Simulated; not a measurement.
# BaBiSbO6, r2SCAN: a self-consistent calculation at fixed positions

Program: an electronic-structure code (development build), plane waves with its own PAW datasets. The cell is a crystal's, with a point defect. It was generated, and needn't be a real material.

## Input

Lengths are in Å, energies in eV and positions fractional. Keys for the starting density, mixing and convergence are left out.

```yaml
crystal:
  lattice:
    - [2.95594, 1.674894, 4.934731]
    - [-3.063653, 1.764187, 4.969251]
    - [0.023473, -3.516413, 4.979434]
  atoms:
    - { symbol: Ba, position: [0.7366, 0.748742, 0.757709] }
    - { symbol: Bi, position: [0.987366, 0.011497, 0.973159] }
    - { symbol: Sb, position: [0.496543, 0.476231, 0.487043] }
    - { symbol: O, position: [0.7674, 0.708024, 0.232037] }
    - { symbol: O, position: [0.238646, 0.778916, 0.706433] }
    - { symbol: O, position: [0.684074, 0.271619, 0.787352] }
    - { symbol: O, position: [0.223775, 0.30431, 0.741407] }
    - { symbol: O, position: [0.75416, 0.240619, 0.275791] }
    - { symbol: O, position: [0.331727, 0.724304, 0.2249] }
kpoints:
  mp_grid: { grid: [4, 4, 4], shift: [0.0, 0.0, 0.5] }
magnetization:
  spin_polarized: false
scf:
  occupations: { method: fermi_dirac }
  lower_state_search: "off"
hamiltonian:
  pseudopotentials: { kind: paw }
  xc: r2scan
basis:
  ecutwfc: 500
```

## Result

- Free energy: -28283.0141 eV per cell, -3142.5571 eV per atom (its zero depends on the PAW datasets)
- Energy extrapolated to zero smearing: -28282.9495 eV per cell
- Valence electrons: 76
- k-points at the start of the run: 32
- Spin: not polarised

Electrons near each atom are the smooth valence density's integral over a sphere (radii in Å: Ba 1.40, Bi 1.40, Sb 1.40, O 0.95). The spheres may overlap, only waves up to 11 Å⁻¹ are summed, and the values aren't ionic charges.

| Atom | Electrons |
|---|---|
| Ba 1 | 7.34 |
| Bi 2 | 12.65 |
| Sb 3 | 13.72 |
| O 4 | 5.57 |
| O 5 | 5.59 |
| O 6 | 5.62 |
| O 7 | 5.71 |
| O 8 | 5.70 |
| O 9 | 5.69 |

Long-wave Fourier components of the smooth valence density, as its integral over the cell times exp(-iG·r), in electrons:

| h k l | d, Å | Re | Im |
|---|---|---|---|
| 0 1 0 | 4.988 | -4.00 | 3.76 |
| 1 1 1 | 4.961 | -5.07 | -7.29 |
| 0 0 1 | 4.954 | -0.12 | 6.94 |
| 1 0 0 | 4.845 | -3.88 | 7.00 |
| 1 0 1 | 4.299 | 25.6 | 6.32 |
| 0 1 1 | 4.266 | 24.5 | 3.92 |
| 1 1 0 | 4.260 | 25.5 | 0.73 |
| 0 1 -1 | 3.058 | 10.6 | -1.45 |
| 1 2 1 | 3.049 | 11.3 | 4.07 |
| 1 1 2 | 3.048 | 10.4 | 7.38 |
| 1 -1 0 | 3.009 | 11.6 | 0.61 |
| 2 1 1 | 2.994 | 11.6 | 5.17 |
| 1 0 -1 | 2.980 | 9.01 | -0.12 |
| 1 0 2 | 2.607 | -5.30 | -1.96 |

This state isn't known to be the ground state.
